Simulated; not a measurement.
# Sc3FeC4, r2SCAN: a self-consistent calculation at fixed positions

Program: an electronic-structure code (development build), plane waves with its own PAW datasets. The cell is a crystal's, with a point defect. It was generated, and needn't be a real material.

## Input

Lengths are in Å, energies in eV and positions fractional. Keys for the starting density, mixing and convergence are left out.

```yaml
crystal:
  lattice:
    - [-0.01493, 4.4215, -0.018383]
    - [3.334591, -0.011478, -0.005377]
    - [1.669483, 2.230383, -5.996566]
  atoms:
    - { symbol: Sc, position: [0.004031, 0.504955, 0.998543] }
    - { symbol: Sc, position: [0.505645, 0.982414, 0.000896] }
    - { symbol: Sc, position: [0.816735, 0.782006, 0.369331] }
    - { symbol: Fe, position: [0.17695, 0.203613, 0.623522] }
    - { symbol: C, position: [0.464655, 0.592087, 0.739072] }
    - { symbol: C, position: [0.780557, 0.636969, 0.752305] }
    - { symbol: C, position: [0.526121, 0.33667, 0.251996] }
    - { symbol: C, position: [0.182004, 0.35518, 0.264757] }
kpoints:
  mp_grid: { grid: [4, 6, 3], shift: [0.5, 0.5, 0.5] }
magnetization:
  spin_polarized: false
scf:
  occupations: { method: fermi_dirac }
  lower_state_search: "off"
hamiltonian:
  pseudopotentials: { kind: paw }
  xc: r2scan
basis:
  ecutwfc: 500
```

## Result

- Free energy: -11913.7811 eV per cell, -1489.2226 eV per atom (its zero depends on the PAW datasets)
- Energy extrapolated to zero smearing: -11913.7189 eV per cell
- Valence electrons: 65
- k-points at the start of the run: 36
- Spin: not polarised

Electrons near each atom are the smooth valence density's integral over a sphere (radii in Å: Sc 1.40, Fe 1.40, C 1.06). The spheres may overlap, only waves up to 11 Å⁻¹ are summed, and the values aren't ionic charges.

| Atom | Electrons |
|---|---|
| Sc 1 | 10.52 |
| Sc 2 | 10.10 |
| Sc 3 | 9.94 |
| Fe 4 | 15.57 |
| C 5 | 4.11 |
| C 6 | 4.13 |
| C 7 | 4.08 |
| C 8 | 4.14 |

Long-wave Fourier components of the smooth valence density, as its integral over the cell times exp(-iG·r), in electrons:

| h k l | d, Å | Re | Im |
|---|---|---|---|
| 0 0 1 | 5.984 | 1.45 | 3.40 |
| 1 0 1 | 4.159 | 2.96 | 5.18 |
| 1 0 0 | 4.136 | 5.13 | -4.46 |
| 0 1 1 | 3.215 | 2.18 | 5.17 |
| 0 1 0 | 3.209 | -2.01 | -4.75 |
| 0 0 2 | 2.992 | 2.99 | -4.85 |
| 1 0 2 | 2.974 | -12.7 | -2.40 |
| 1 0 -1 | 2.950 | -13.1 | 2.43 |
| 1 -1 0 | 2.671 | 9.00 | 1.15 |
| 1 1 1 | 2.654 | 8.43 | 1.45 |
| 0 1 2 | 2.563 | -9.91 | -1.20 |
| 0 1 -1 | 2.554 | -7.84 | 3.77 |
| 1 -1 1 | 2.441 | -22.9 | 4.14 |
| 1 -1 -1 | 2.437 | -19.0 | -4.05 |

This state isn't known to be the ground state.
